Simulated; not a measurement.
# Sr2Au2Tl2, PBE: a self-consistent calculation at fixed positions

Program: an electronic-structure code (development build), plane waves with its own PAW datasets. The cell is a known structure type with other elements put in, then strained and with its atoms displaced. It was generated, and needn't be a real material.

## Input

Lengths are in Å, energies in eV and positions fractional. Keys for the starting density, mixing and convergence are left out.

```yaml
crystal:
  lattice:
    - [4.955175, 0.033122, -0.001656]
    - [-2.448903, 4.160915, 0.001064]
    - [-0.00288, 0.000473, 8.491643]
  atoms:
    - { symbol: Sr, position: [0.008047, 0.02325, 0.016269] }
    - { symbol: Sr, position: [0.007676, 0.005086, 0.498901] }
    - { symbol: Au, position: [0.345715, 0.709327, 0.239075] }
    - { symbol: Au, position: [0.669787, 0.284724, 0.745531] }
    - { symbol: Tl, position: [0.348624, 0.666069, 0.736701] }
    - { symbol: Tl, position: [0.64549, 0.309232, 0.248046] }
kpoints:
  mp_grid: { grid: [4, 4, 2], shift: [0.5, 0.0, 0.5] }
magnetization:
  spin_polarized: false
scf:
  occupations: { method: fermi_dirac }
  lower_state_search: "off"
hamiltonian:
  pseudopotentials: { kind: paw }
  xc: pbe
basis:
  ecutwfc: 420
```

## Result

- Free energy: -56277.9710 eV per cell, -9379.6618 eV per atom (its zero depends on the PAW datasets)
- Energy extrapolated to zero smearing: -56277.9080 eV per cell
- Valence electrons: 84
- k-points at the start of the run: 16
- Spin: not polarised

Electrons near each atom are the smooth valence density's integral over a sphere (radii in Å: Sr 1.40, Au 1.40, Tl 1.40). The spheres may overlap, only waves up to 11 Å⁻¹ are summed, and the values aren't ionic charges.

| Atom | Electrons |
|---|---|
| Sr 1 | 7.99 |
| Sr 2 | 7.99 |
| Au 3 | 17.89 |
| Au 4 | 17.85 |
| Tl 5 | 11.40 |
| Tl 6 | 11.45 |

Long-wave Fourier components of the smooth valence density, as its integral over the cell times exp(-iG·r), in electrons:

| h k l | d, Å | Re | Im |
|---|---|---|---|
| 0 0 1 | 8.492 | -0.17 | -0.97 |
| 1 0 0 | 4.287 | -13.9 | -0.07 |
| 0 0 2 | 4.246 | -35.3 | -5.87 |
| 1 -1 0 | 4.237 | -16.7 | 2.42 |
| 0 1 0 | 4.177 | -2.28 | -1.88 |
| 1 0 -1 | 3.828 | 10.0 | -1.25 |
| 1 0 1 | 3.826 | -10.1 | 0.29 |
| 1 -1 -1 | 3.792 | -4.81 | 1.97 |
| 1 -1 1 | 3.790 | 4.51 | -0.19 |
| 0 1 1 | 3.748 | 11.7 | -1.34 |
| 0 1 -1 | 3.748 | -11.5 | 1.23 |
| 1 0 -2 | 3.018 | 31.2 | -2.19 |
| 1 0 2 | 3.016 | 27.9 | 0.08 |
| 1 -1 -2 | 3.000 | 29.9 | -2.21 |

This state isn't known to be the ground state.
